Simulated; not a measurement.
# FeSnAg2S4, a composed functional: a self-consistent calculation at fixed positions

Program: an electronic-structure code (development build), plane waves with its own PAW datasets. The cell is strained, with displaced atoms. It was generated, and needn't be a real material.

## Input

Lengths are in Å, energies in eV and positions fractional. Keys for the starting density, mixing and convergence are left out.

```yaml
crystal:
  lattice:
    - [-0.056346, 5.794459, 0.272371]
    - [5.60322, -0.056346, -0.07662]
    - [2.846586, 2.609023, -5.480848]
  atoms:
    - { symbol: Fe, position: [0.992645, 0.013904, 0.977616] }
    - { symbol: Sn, position: [0.5212, 0.487769, 0.00098] }
    - { symbol: Ag, position: [0.225326, 0.771392, 0.508633] }
    - { symbol: Ag, position: [0.734316, 0.247913, 0.48355] }
    - { symbol: S, position: [0.351876, 0.369105, 0.753358] }
    - { symbol: S, position: [0.62051, 0.097633, 0.289102] }
    - { symbol: S, position: [0.920247, 0.860241, 0.718061] }
    - { symbol: S, position: [0.12632, 0.645635, 0.247268] }
kpoints:
  mp_grid: { grid: [4, 4, 3], shift: [0.0, 0.0, 0.0] }
magnetization:
  spin_polarized: false
scf:
  occupations: { method: fermi_dirac }
  lower_state_search: "off"
hamiltonian:
  pseudopotentials: { kind: paw }
  xc: { exchange: { slater: 0.55, rpw86: 0.45 }, correlation: pbe }
basis:
  ecutwfc: 420
```

## Result

- Free energy: -28920.6440 eV per cell, -3615.0805 eV per atom (its zero depends on the PAW datasets)
- Energy extrapolated to zero smearing: -28920.4835 eV per cell
- Valence electrons: 92
- k-points at the start of the run: 26
- Spin: not polarised

Electrons near each atom are the smooth valence density's integral over a sphere (radii in Å: Fe 1.40, Sn 1.40, Ag 1.40, S 1.32). The spheres may overlap, only waves up to 11 Å⁻¹ are summed, and the values aren't ionic charges.

| Atom | Electrons |
|---|---|
| Fe 1 | 15.29 |
| Sn 2 | 12.21 |
| Ag 3 | 18.53 |
| Ag 4 | 18.30 |
| S 5 | 5.30 |
| S 6 | 5.60 |
| S 7 | 5.59 |
| S 8 | 5.23 |

Long-wave Fourier components of the smooth valence density, as its integral over the cell times exp(-iG·r), in electrons:

| h k l | d, Å | Re | Im |
|---|---|---|---|
| 0 0 1 | 5.559 | -9.37 | 1.14 |
| 1 0 0 | 5.332 | 5.01 | 0.63 |
| 0 1 1 | 5.054 | -2.66 | -0.94 |
| 0 1 0 | 4.952 | 5.99 | -1.07 |
| 1 0 1 | 4.940 | 5.67 | 4.16 |
| 1 -1 0 | 4.057 | -6.78 | -6.84 |
| 1 1 1 | 3.985 | -6.59 | -3.28 |
| 1 -1 -1 | 3.416 | 46.8 | -9.59 |
| 1 1 0 | 3.312 | 47.3 | 12.7 |
| 1 0 -1 | 3.260 | -0.44 | -2.03 |
| 1 1 2 | 3.170 | 45.1 | -5.90 |
| 1 -1 1 | 3.154 | 45.8 | 17.8 |
| 0 1 2 | 3.127 | 10.7 | 1.26 |
| 0 1 -1 | 3.055 | 1.72 | -2.65 |

This state isn't known to be the ground state.
